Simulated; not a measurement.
# I2Ag2, a composed functional: a self-consistent calculation at fixed positions

Program: an electronic-structure code (development build), plane waves with its own PAW datasets. The cell is a known structure type with other elements put in, then strained and with its atoms displaced. It was generated, and needn't be a real material.

## Input

Lengths are in Å, energies in eV and positions fractional. Keys for the starting density, mixing and convergence are left out.

```yaml
crystal:
  lattice:
    - [3.801219, 0.040414, -0.01915]
    - [-1.86561, 3.110634, 0.044182]
    - [-1.946619, 1.143759, 10.941429]
  atoms:
    - { symbol: I, position: [0.349158, 0.595201, 0.125704] }
    - { symbol: I, position: [0.632396, 0.364523, 0.879477] }
    - { symbol: Ag, position: [0.884042, 0.134989, 0.626174] }
    - { symbol: Ag, position: [0.126538, 0.915949, 0.361715] }
kpoints:
  mp_grid: { grid: [6, 6, 2], shift: [0.0, 0.5, 0.5] }
magnetization:
  spin_polarized: false
scf:
  occupations: { method: fermi_dirac }
  lower_state_search: "off"
hamiltonian:
  pseudopotentials: { kind: paw }
  xc: { exchange: { pbe: 0.63, rpbe: 0.37 }, correlation: pbe }
basis:
  ecutwfc: 420
```

## Result

- Free energy: -30217.5431 eV per cell, -7554.3858 eV per atom (its zero depends on the PAW datasets)
- Energy extrapolated to zero smearing: -30217.4902 eV per cell
- Valence electrons: 72
- k-points at the start of the run: 36
- Spin: not polarised

Electrons near each atom are the smooth valence density's integral over a sphere (radii in Å: I 1.40, Ag 1.40). The spheres may overlap, only waves up to 11 Å⁻¹ are summed, and the values aren't ionic charges.

| Atom | Electrons |
|---|---|
| I 1 | 14.97 |
| I 2 | 14.96 |
| Ag 3 | 17.72 |
| Ag 4 | 17.73 |

Long-wave Fourier components of the smooth valence density, as its integral over the cell times exp(-iG·r), in electrons:

| h k l | d, Å | Re | Im |
|---|---|---|---|
| 0 0 1 | 10.918 | -1.46 | -1.32 |
| 0 0 2 | 5.459 | -2.34 | -0.24 |
| 0 0 3 | 3.639 | 6.47 | 3.36 |
| 1 0 0 | 3.265 | 5.76 | -1.43 |
| 1 0 -1 | 3.215 | 2.56 | 0.11 |
| 1 -1 -1 | 3.208 | 1.64 | 2.34 |
| 1 -1 0 | 3.145 | 2.24 | 0.45 |
| 0 1 0 | 3.109 | 4.29 | -5.17 |
| 0 1 1 | 3.087 | -2.81 | 0.00 |
| 1 0 1 | 3.048 | -45.7 | -0.96 |
| 1 -1 -2 | 3.015 | -45.5 | -0.56 |
| 1 0 -2 | 2.930 | -3.64 | 3.41 |
| 0 1 -1 | 2.902 | -43.3 | 2.03 |
| 1 -1 1 | 2.865 | -6.77 | -4.37 |

This state isn't known to be the ground state.
